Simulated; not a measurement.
# O4Ag2Al2, PBE: a self-consistent calculation at fixed positions

Program: an electronic-structure code (development build), plane waves with its own PAW datasets. The cell is a known structure type with other elements put in, then strained and with its atoms displaced. It was generated, and needn't be a real material.

## Input

Lengths are in Å, energies in eV and positions fractional. Keys for the starting density, mixing and convergence are left out.

```yaml
crystal:
  lattice:
    - [2.89374, -0.003725, 0.00624]
    - [-1.450096, 2.494011, -0.009755]
    - [0.026721, -0.032808, 12.340311]
  atoms:
    - { symbol: O, position: [0.38437, 0.653526, 0.08162] }
    - { symbol: O, position: [0.681081, 0.384646, 0.561707] }
    - { symbol: O, position: [0.206207, 0.585914, 0.414909] }
    - { symbol: O, position: [0.717771, 0.397367, 0.938252] }
    - { symbol: Ag, position: [0.423707, 0.781586, 0.25851] }
    - { symbol: Ag, position: [0.69839, 0.464273, 0.761824] }
    - { symbol: Al, position: [0.926987, 0.884692, 0.014782] }
    - { symbol: Al, position: [0.023009, 0.979386, 0.504347] }
kpoints:
  mp_grid: { grid: [7, 7, 2], shift: [0.5, 0.5, 0.0] }
magnetization:
  spin_polarized: false
scf:
  occupations: { method: fermi_dirac }
  lower_state_search: "off"
hamiltonian:
  pseudopotentials: { kind: paw }
  xc: pbe
basis:
  ecutwfc: 420
```

## Result

- Free energy: -18527.8756 eV per cell, -2315.9844 eV per atom (its zero depends on the PAW datasets)
- Energy extrapolated to zero smearing: -18527.8644 eV per cell
- Valence electrons: 68
- k-points at the start of the run: 50
- Spin: not polarised

Electrons near each atom are the smooth valence density's integral over a sphere (radii in Å: O 0.95, Ag 1.40, Al 1.40). The spheres may overlap, only waves up to 11 Å⁻¹ are summed, and the values aren't ionic charges.

| Atom | Electrons |
|---|---|
| O 1 | 5.91 |
| O 2 | 5.91 |
| O 3 | 5.81 |
| O 4 | 5.89 |
| Ag 5 | 18.19 |
| Ag 6 | 17.99 |
| Al 7 | 5.40 |
| Al 8 | 4.53 |

Long-wave Fourier components of the smooth valence density, as the integral over the cell of the density times exp(-iG·r), in electrons:

| h k l | d, Å | Re | Im |
|---|---|---|---|
| 0 0 1 | 12.340 | 0.45 | -1.67 |
| 0 0 2 | 6.170 | -16.1 | 4.05 |
| 0 0 3 | 4.113 | -0.60 | -0.87 |
| 0 0 4 | 3.085 | 21.6 | -6.89 |
| 1 -1 0 | 2.505 | -11.6 | -3.22 |
| 1 0 0 | 2.500 | -17.1 | 6.42 |
| 0 1 0 | 2.492 | -20.0 | 8.63 |
| 0 0 5 | 2.468 | 1.24 | 2.95 |
| 1 -1 1 | 2.458 | 26.8 | 8.41 |
| 1 -1 -1 | 2.452 | -22.8 | -8.18 |
| 1 0 1 | 2.450 | -23.2 | 8.33 |
| 1 0 -1 | 2.450 | 18.4 | -3.65 |
| 0 1 -1 | 2.445 | -17.3 | 12.6 |
| 0 1 1 | 2.440 | 16.9 | -11.2 |

This state isn't known to be the ground state.
